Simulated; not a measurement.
# TiS2Li, a composed functional: a self-consistent calculation at fixed positions

Program: an electronic-structure code (development build), plane waves with its own PAW datasets. The cell is strained, with displaced atoms. It was generated, and needn't be a real material.

## Input

Lengths are in Å, energies in eV and positions fractional. Keys for the starting density, mixing and convergence are left out.

```yaml
crystal:
  lattice:
    - [1.774556, 3.026677, -0.003817]
    - [-1.766104, 3.021797, -0.001624]
    - [-0.003923, -0.00562, 6.285017]
  atoms:
    - { symbol: Ti, position: [0.013198, 0.960209, 0.995187], spin: 1.0 }
    - { symbol: S, position: [0.288931, 0.380475, 0.225322] }
    - { symbol: S, position: [0.609106, 0.689171, 0.764328] }
    - { symbol: Li, position: [0.010766, 0.982773, 0.507829] }
kpoints:
  mp_grid: { grid: [6, 6, 3], shift: [0, 0, 0] }
magnetization:
  spin_polarized: true
scf:
  occupations: { method: fermi_dirac }
hamiltonian:
  pseudopotentials: { kind: paw }
  xc:
    exchange: hjs_pbesol
    correlation: pbesol
    exx: { coeff: 0.277, omega: 0.265 }
basis:
  ecutwfc: 420
```

## Result

- Free energy: -4473.5092 eV per cell, -1118.3773 eV per atom (its zero depends on the PAW datasets)
- Energy extrapolated to zero smearing: -4473.5088 eV per cell
- Valence electrons: 27
- k-points at the start of the run: 56
- Spin: collinear
- Total spin moment of the cell: about 1.0 μB

Electrons near each atom are the smooth valence density's integral over a sphere (radii in Å: Ti 1.40, S 1.32, Li 1.40). The spheres may overlap, only waves up to 11 Å⁻¹ are summed, and the values aren't ionic charges. The spin moments are the program's own, from other spheres that don't overlap.

| Atom | Electrons | Spin moment, μB |
|---|---|---|
| Ti 1 | 10.98 | 0.73 |
| S 2 | 5.48 | -0.01 |
| S 3 | 5.49 | -0.01 |
| Li 4 | 2.69 | 0.00 |

Long-wave Fourier components of the smooth valence density, as its integral over the cell times exp(-iG·r), in electrons:

| h k l | d, Å | Re | Im |
|---|---|---|---|
| 0 0 1 | 6.285 | 9.08 | 0.48 |
| 0 0 2 | 3.143 | 3.66 | -0.12 |
| 1 0 0 | 3.059 | 6.38 | -1.72 |
| 0 1 0 | 3.052 | 5.93 | 2.77 |
| 1 1 0 | 3.024 | 6.93 | 1.07 |
| 1 0 -1 | 2.753 | 8.28 | 0.27 |
| 1 0 1 | 2.749 | 1.17 | -1.60 |
| 0 1 1 | 2.745 | 0.80 | 2.56 |
| 0 1 -1 | 2.745 | 8.09 | 0.34 |
| 1 1 -1 | 2.727 | 0.62 | 0.47 |
| 1 1 1 | 2.723 | 8.57 | 1.85 |
| 1 0 -2 | 2.194 | 8.52 | -0.25 |
| 1 0 2 | 2.190 | 7.44 | -0.16 |
| 0 1 2 | 2.189 | 7.34 | 1.55 |

This state isn't known to be the ground state.
